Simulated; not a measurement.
# ReBr6K2, PBE: a self-consistent calculation at fixed positions

Program: an electronic-structure code (development build), plane waves with its own PAW datasets. The cell is a slab in vacuum. It was generated, and needn't be a real material.

## Input

Lengths are in Å, energies in eV and positions fractional. Keys for the starting density, mixing and convergence are left out.

```yaml
crystal:
  lattice:
    - [7.542298, 0.0, 0.0]
    - [3.957022, -6.420259, 0.0]
    - [0.0, 0.0, 16.069815]
  atoms:
    - { symbol: Re, position: [0.302973, 0.296923, 0.334395] }
    - { symbol: Br, position: [0.28409, 0.800098, 0.04619] }
    - { symbol: Br, position: [0.800898, 0.281705, 0.045555] }
    - { symbol: Br, position: [0.989937, 0.450438, 0.246523] }
    - { symbol: Br, position: [0.456645, 0.981224, 0.240741] }
    - { symbol: Br, position: [0.453552, 0.452664, 0.244042] }
    - { symbol: Br, position: [0.805687, 0.80604, 0.044345] }
    - { symbol: K, position: [0.296047, 0.292333, 0.047384] }
    - { symbol: K, position: [0.958315, 0.960521, 0.241518] }
kpoints:
  mp_grid: { grid: [3, 3, 1], shift: [0.5, 0.5, 0.0] }
magnetization:
  spin_polarized: true
scf:
  occupations: { method: fermi_dirac }
hamiltonian:
  pseudopotentials: { kind: paw }
  xc: pbe
basis:
  ecutwfc: 420
```

## Result

- Free energy: -30644.5448 eV per cell, -3404.9494 eV per atom (its zero depends on the PAW datasets)
- Energy extrapolated to zero smearing: -30644.4343 eV per cell
- Valence electrons: 75
- k-points at the start of the run: 5
- Spin: collinear
- Total spin moment of the cell: about 3.4 μB

Electrons near each atom are the smooth valence density's integral over a sphere (radii in Å: Re 1.40, Br 1.40, K 1.40). The spheres may overlap, only waves up to 11 Å⁻¹ are summed, and the values aren't ionic charges. The spin moments are the program's own, from other spheres that don't overlap.

| Atom | Electrons | Spin moment, μB |
|---|---|---|
| Re 1 | 13.26 | 2.56 |
| Br 2 | 5.88 | -0.29 |
| Br 3 | 5.88 | -0.29 |
| Br 4 | 6.08 | 0.09 |
| Br 5 | 6.05 | 0.09 |
| Br 6 | 6.07 | 0.09 |
| Br 7 | 5.88 | -0.41 |
| K 8 | 7.77 | 0.00 |
| K 9 | 7.77 | 0.00 |

Long-wave Fourier components of the smooth valence density, as the integral over the cell of the density times exp(-iG·r), in electrons:

| h k l | d, Å | Re | Im |
|---|---|---|---|
| 0 0 1 | 16.070 | 22.1 | -49.9 |
| 0 0 2 | 8.035 | -10.7 | -5.22 |
| 1 1 0 | 6.585 | -10.5 | 11.9 |
| 1 0 0 | 6.421 | -1.85 | -14.7 |
| 0 1 0 | 6.420 | -1.07 | -14.9 |
| 1 1 1 | 6.093 | 14.1 | 6.67 |
| 1 1 -1 | 6.093 | -4.78 | -10.2 |
| 1 0 1 | 5.962 | -9.21 | 5.85 |
| 1 0 -1 | 5.962 | 14.3 | 2.63 |
| 0 1 1 | 5.962 | -8.92 | 5.37 |
| 0 1 -1 | 5.962 | 14.9 | 3.24 |
| 0 0 3 | 5.357 | 24.1 | 4.99 |
| 1 1 2 | 5.093 | -1.33 | -12.4 |
| 1 1 -2 | 5.093 | 7.95 | 3.69 |

This state isn't known to be the ground state.
